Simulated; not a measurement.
# F6Cr5Cs2Co2, r2SCAN: a self-consistent calculation at fixed positions

Program: an electronic-structure code (development build), plane waves with its own PAW datasets. The cell is a stack of two films. It was generated, and needn't be a real material.

## Input

Lengths are in Å, energies in eV and positions fractional. Keys for the starting density, mixing and convergence are left out.

```yaml
crystal:
  lattice:
    - [6.155124, 0.124609, 0.00698]
    - [3.185476, 5.593925, 0.054508]
    - [0.012507, 0.105561, 11.094475]
  atoms:
    - { symbol: F, position: [0.610376, 0.505794, 0.147479] }
    - { symbol: F, position: [0.373622, 0.62605, 0.350306] }
    - { symbol: F, position: [0.365254, 0.234455, 0.356126] }
    - { symbol: F, position: [0.616534, 0.140304, 0.171973] }
    - { symbol: F, position: [0.747425, 0.261172, 0.357929] }
    - { symbol: F, position: [0.22652, 0.504763, 0.157321] }
    - { symbol: Cr, position: [0.477684, 0.396368, 0.252152] }
    - { symbol: Cs, position: [0.819568, 0.703474, 0.378032] }
    - { symbol: Cs, position: [0.128569, 0.067331, 0.121477] }
    - { symbol: Co, position: [0.062239, 0.716318, 0.765179] }
    - { symbol: Co, position: [0.3941, 0.060364, 0.87483] }
    - { symbol: Cr, position: [0.578767, 0.182867, 0.599166] }
    - { symbol: Cr, position: [0.061635, 0.206976, 0.624611] }
    - { symbol: Cr, position: [0.709638, 0.354732, 0.819964] }
    - { symbol: Cr, position: [0.573129, 0.690374, 0.618971] }
kpoints:
  mp_grid: { grid: [4, 3, 2], shift: [0.5, 0.0, 0.0] }
magnetization:
  spin_polarized: false
scf:
  occupations: { method: fermi_dirac, width: 0.0901 }
  lower_state_search: "off"
hamiltonian:
  pseudopotentials: { kind: paw }
  xc: r2scan
basis:
  ecutwfc: 500
```

## Result

- Free energy: -43384.4004 eV per cell, -2892.2934 eV per atom (its zero depends on the PAW datasets)
- Energy extrapolated to zero smearing: -43383.8639 eV per cell
- Valence electrons: 164
- k-points at the start of the run: 12
- Spin: not polarised

Electrons near each atom are the smooth valence density's integral over a sphere (radii in Å: F 0.96, Cr 1.40, Cs 1.40, Co 1.39). The spheres may overlap, only waves up to 11 Å⁻¹ are summed, and the values aren't ionic charges.

| Atom | Electrons |
|---|---|
| F 1 | 6.78 |
| F 2 | 6.81 |
| F 3 | 6.73 |
| F 4 | 6.82 |
| F 5 | 6.75 |
| F 6 | 6.80 |
| Cr 7 | 16.75 |
| Cs 8 | 6.69 |
| Cs 9 | 6.68 |
| Co 10 | 15.74 |
| Co 11 | 15.82 |
| Cr 12 | 12.58 |
| Cr 13 | 12.63 |
| Cr 14 | 12.61 |
| Cr 15 | 12.66 |

Long-wave Fourier components of the smooth valence density, as its integral over the cell times exp(-iG·r), in electrons:

| h k l | d, Å | Re | Im |
|---|---|---|---|
| 0 0 1 | 11.093 | -13.1 | 8.61 |
| 0 0 2 | 5.546 | -43.0 | -6.78 |
| 0 1 0 | 5.528 | -11.7 | -28.7 |
| 1 1 0 | 5.468 | 14.1 | 9.74 |
| 1 0 0 | 5.287 | -34.0 | 1.43 |
| 0 1 1 | 4.985 | -4.99 | 19.5 |
| 1 1 1 | 4.926 | 16.2 | -12.9 |
| 0 1 -1 | 4.911 | 16.3 | -19.6 |
| 1 1 -1 | 4.884 | -18.3 | 15.1 |
| 1 0 -1 | 4.787 | 5.27 | -30.1 |
| 1 0 1 | 4.759 | -1.28 | 7.40 |
| 0 1 2 | 3.952 | 17.6 | 3.32 |
| 1 1 2 | 3.915 | -27.5 | -28.1 |
| 0 1 -2 | 3.879 | 22.0 | -2.99 |

This state isn't known to be the ground state.
